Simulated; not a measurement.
# LuCuGa3, PBE: a self-consistent calculation at fixed positions

Program: an electronic-structure code (development build), plane waves with its own PAW datasets. The cell is a known structure type with other elements put in, at an estimated volume. It was generated, and needn't be a real material.

## Input

Lengths are in Å, energies in eV and positions fractional. Keys for the starting density, mixing and convergence are left out.

```yaml
crystal:
  lattice:
    - [0.0, 4.113052, 0.0]
    - [4.113052, 0.0, 0.0]
    - [2.056526, 2.056526, -5.097317]
  atoms:
    - { symbol: Lu, position: [0.1276, 0.1276, 0.7448] }
    - { symbol: Cu, position: [0.5153, 0.5153, 0.9694] }
    - { symbol: Ga, position: [0.87958, 0.37958, 0.24084] }
    - { symbol: Ga, position: [0.37958, 0.87958, 0.24084] }
    - { symbol: Ga, position: [0.7422, 0.7422, 0.5156] }
kpoints:
  mp_grid: { grid: [5, 5, 4], shift: [0.5, 0.5, 0.5] }
magnetization:
  spin_polarized: false
scf:
  occupations: { method: fermi_dirac }
  lower_state_search: "off"
hamiltonian:
  pseudopotentials: { kind: paw }
  xc: pbe
basis:
  ecutwfc: 420
```

## Result

- Free energy: -32708.3722 eV per cell, -6541.6744 eV per atom (its zero depends on the PAW datasets)
- Energy extrapolated to zero smearing: -32708.3479 eV per cell
- Valence electrons: 83
- k-points at the start of the run: 30
- Spin: not polarised

Electrons near each atom are the smooth valence density's integral over a sphere (radii in Å: Lu 1.40, Cu 1.40, Ga 1.40). The spheres may overlap, only waves up to 11 Å⁻¹ are summed, and the values aren't ionic charges.

| Atom | Electrons |
|---|---|
| Lu 1 | 22.87 |
| Cu 2 | 18.78 |
| Ga 3 | 12.24 |
| Ga 4 | 12.24 |
| Ga 5 | 12.38 |

Long-wave Fourier components of the smooth valence density, as its integral over the cell times exp(-iG·r), in electrons:

| h k l | d, Å | Re | Im |
|---|---|---|---|
| 0 0 1 | 5.097 | 6.29 | 3.38 |
| 0 1 0 | 3.814 | -2.99 | -2.13 |
| 1 0 0 | 3.814 | -2.99 | -2.13 |
| 0 1 1 | 3.814 | -2.99 | 2.13 |
| 1 0 1 | 3.814 | -2.99 | 2.13 |
| 1 1 1 | 2.908 | 22.1 | 0.00 |
| 1 -1 0 | 2.908 | 22.2 | 0.00 |
| 0 1 -1 | 2.620 | -23.4 | -15.0 |
| 1 0 -1 | 2.620 | -23.4 | -15.0 |
| 0 1 2 | 2.620 | -23.4 | 15.0 |
| 1 0 2 | 2.620 | -23.4 | 15.0 |
| 0 0 2 | 2.549 | -11.3 | 0.55 |
| 1 1 0 | 2.526 | 3.45 | -35.0 |
| 1 1 2 | 2.526 | 3.45 | 35.0 |

This state isn't known to be the ground state.
